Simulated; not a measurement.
# Cs2H2F4, a composed functional: a self-consistent calculation at fixed positions

Program: an electronic-structure code (development build), plane waves with its own PAW datasets. The cell is a known structure type with other elements put in, then strained and with its atoms displaced. It was generated, and needn't be a real material.

## Input

Lengths are in Å, energies in eV and positions fractional. Keys for the starting density, mixing and convergence are left out.

```yaml
crystal:
  lattice:
    - [-2.830946, 2.84006, 3.57805]
    - [2.833327, -2.681726, 3.448203]
    - [2.970335, 2.821115, -3.446221]
  atoms:
    - { symbol: Cs, position: [0.977494, 0.954855, 0.984486] }
    - { symbol: Cs, position: [0.507407, 0.490961, 0.982276] }
    - { symbol: H, position: [0.523296, 0.989017, 0.504292] }
    - { symbol: H, position: [0.997486, 0.473502, 0.480531] }
    - { symbol: F, position: [0.644519, 0.132747, 0.794516] }
    - { symbol: F, position: [0.150298, 0.358249, 0.474943] }
    - { symbol: F, position: [0.368735, 0.845459, 0.236797] }
    - { symbol: F, position: [0.865033, 0.646169, 0.502942] }
kpoints:
  mp_grid: { grid: [4, 4, 4], shift: [0.5, 0.0, 0.5] }
magnetization:
  spin_polarized: false
scf:
  occupations: { method: fermi_dirac, width: 0.0378 }
  lower_state_search: "off"
hamiltonian:
  pseudopotentials: { kind: paw }
  xc: { exchange: r2scan, correlation: pbe }
basis:
  ecutwfc: 500
```

## Result

- Free energy: -14638.6030 eV per cell, -1829.8254 eV per atom (its zero depends on the PAW datasets)
- Energy extrapolated to zero smearing: -14638.6030 eV per cell
- Valence electrons: 48
- k-points at the start of the run: 32
- Spin: not polarised

Electrons near each atom are the smooth valence density's integral over a sphere (radii in Å: Cs 1.40, H 0.66, F 0.96). The spheres may overlap, only waves up to 11 Å⁻¹ are summed, and the values aren't ionic charges.

| Atom | Electrons |
|---|---|
| Cs 1 | 7.17 |
| Cs 2 | 7.13 |
| H 3 | 0.86 |
| H 4 | 0.93 |
| F 5 | 6.95 |
| F 6 | 6.93 |
| F 7 | 6.92 |
| F 8 | 6.91 |

Long-wave Fourier components of the smooth valence density, as its integral over the cell times exp(-iG·r), in electrons:

| h k l | d, Å | Re | Im |
|---|---|---|---|
| 1 0 0 | 4.504 | -0.32 | 1.10 |
| 1 0 -1 | 4.473 | 1.10 | 2.41 |
| 0 1 0 | 4.469 | -0.22 | 1.89 |
| 0 1 -1 | 4.307 | 0.33 | -0.87 |
| 0 0 1 | 4.149 | -1.41 | -0.10 |
| 1 -1 0 | 3.952 | -1.10 | 0.28 |
| 1 1 -1 | 3.510 | 32.4 | 0.85 |
| 1 -1 -1 | 2.899 | 0.81 | -1.09 |
| 1 -1 1 | 2.826 | 3.31 | 0.06 |
| 1 1 0 | 2.724 | -4.63 | 1.67 |
| 2 0 -1 | 2.668 | -3.57 | -0.52 |
| 1 1 -2 | 2.638 | -4.81 | 2.45 |
| 0 2 -1 | 2.583 | -5.21 | -1.66 |
| 0 1 1 | 2.481 | 14.0 | 0.49 |

This state isn't known to be the ground state.
